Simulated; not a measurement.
# Ce2Ni2As2F2, r2SCAN: a self-consistent calculation at fixed positions

Program: an electronic-structure code (development build), plane waves with its own PAW datasets. The cell is a known structure type with other elements put in, at an estimated volume. It was generated, and needn't be a real material.

## Input

Lengths are in Å, energies in eV and positions fractional. Keys for the starting density, mixing and convergence are left out.

```yaml
crystal:
  lattice:
    - [3.955139, 0.0, 0.0]
    - [0.0, 3.955139, 0.0]
    - [0.0, 0.0, 8.245394]
  atoms:
    - { symbol: Ce, position: [0.25, 0.25, 0.13964] }
    - { symbol: Ce, position: [0.75, 0.75, 0.86036] }
    - { symbol: Ni, position: [0.75, 0.25, 0.5] }
    - { symbol: Ni, position: [0.25, 0.75, 0.5] }
    - { symbol: As, position: [0.25, 0.25, 0.65602] }
    - { symbol: As, position: [0.75, 0.75, 0.34398] }
    - { symbol: F, position: [0.75, 0.25, 0.0] }
    - { symbol: F, position: [0.25, 0.75, 0.0] }
kpoints:
  mp_grid: { grid: [5, 5, 3], shift: [0.0, 0.0, 0.0] }
magnetization:
  spin_polarized: false
scf:
  occupations: { method: fermi_dirac }
  lower_state_search: standard
hamiltonian:
  pseudopotentials: { kind: paw }
  xc: r2scan
basis:
  ecutwfc: 500
```

## Result

- Free energy: -36226.6804 eV per cell, -4528.3351 eV per atom (its zero depends on the PAW datasets)
- Energy extrapolated to zero smearing: -36226.4570 eV per cell
- Valence electrons: 104
- k-points at the start of the run: 12
- Spin: not polarised

Electrons near each atom are the smooth valence density's integral over a sphere (radii in Å: Ce 1.40, Ni 1.38, As 1.40, F 0.96). The spheres may overlap, only waves up to 11 Å⁻¹ are summed, and the values aren't ionic charges.

| Atom | Electrons |
|---|---|
| Ce 1 | 9.44 |
| Ce 2 | 9.44 |
| Ni 3 | 17.85 |
| Ni 4 | 17.85 |
| As 5 | 14.36 |
| As 6 | 14.36 |
| F 7 | 6.86 |
| F 8 | 6.86 |

Long-wave Fourier components of the smooth valence density, as its integral over the cell times exp(-iG·r), in electrons:

| h k l | d, Å | Re | Im |
|---|---|---|---|
| 0 0 1 | 8.245 | -23.7 | 0.00 |
| 0 0 2 | 4.123 | 31.1 | 0.00 |
| 0 1 1 | 3.566 | 9.55 | 0.00 |
| 0 1 -1 | 3.566 | -9.55 | 0.00 |
| 1 0 1 | 3.566 | 9.55 | 0.00 |
| 1 0 -1 | 3.566 | -9.55 | 0.00 |
| 0 1 2 | 2.854 | -26.2 | 0.00 |
| 0 1 -2 | 2.854 | 26.2 | 0.00 |
| 1 0 2 | 2.854 | -26.2 | 0.00 |
| 1 0 -2 | 2.854 | 26.2 | 0.00 |
| 1 1 0 | 2.797 | 9.49 | 0.00 |
| 1 -1 0 | 2.797 | -9.49 | 0.00 |
| 0 0 3 | 2.748 | -4.05 | 0.00 |
| 1 1 1 | 2.648 | -9.94 | 0.00 |

This state isn't known to be the ground state.
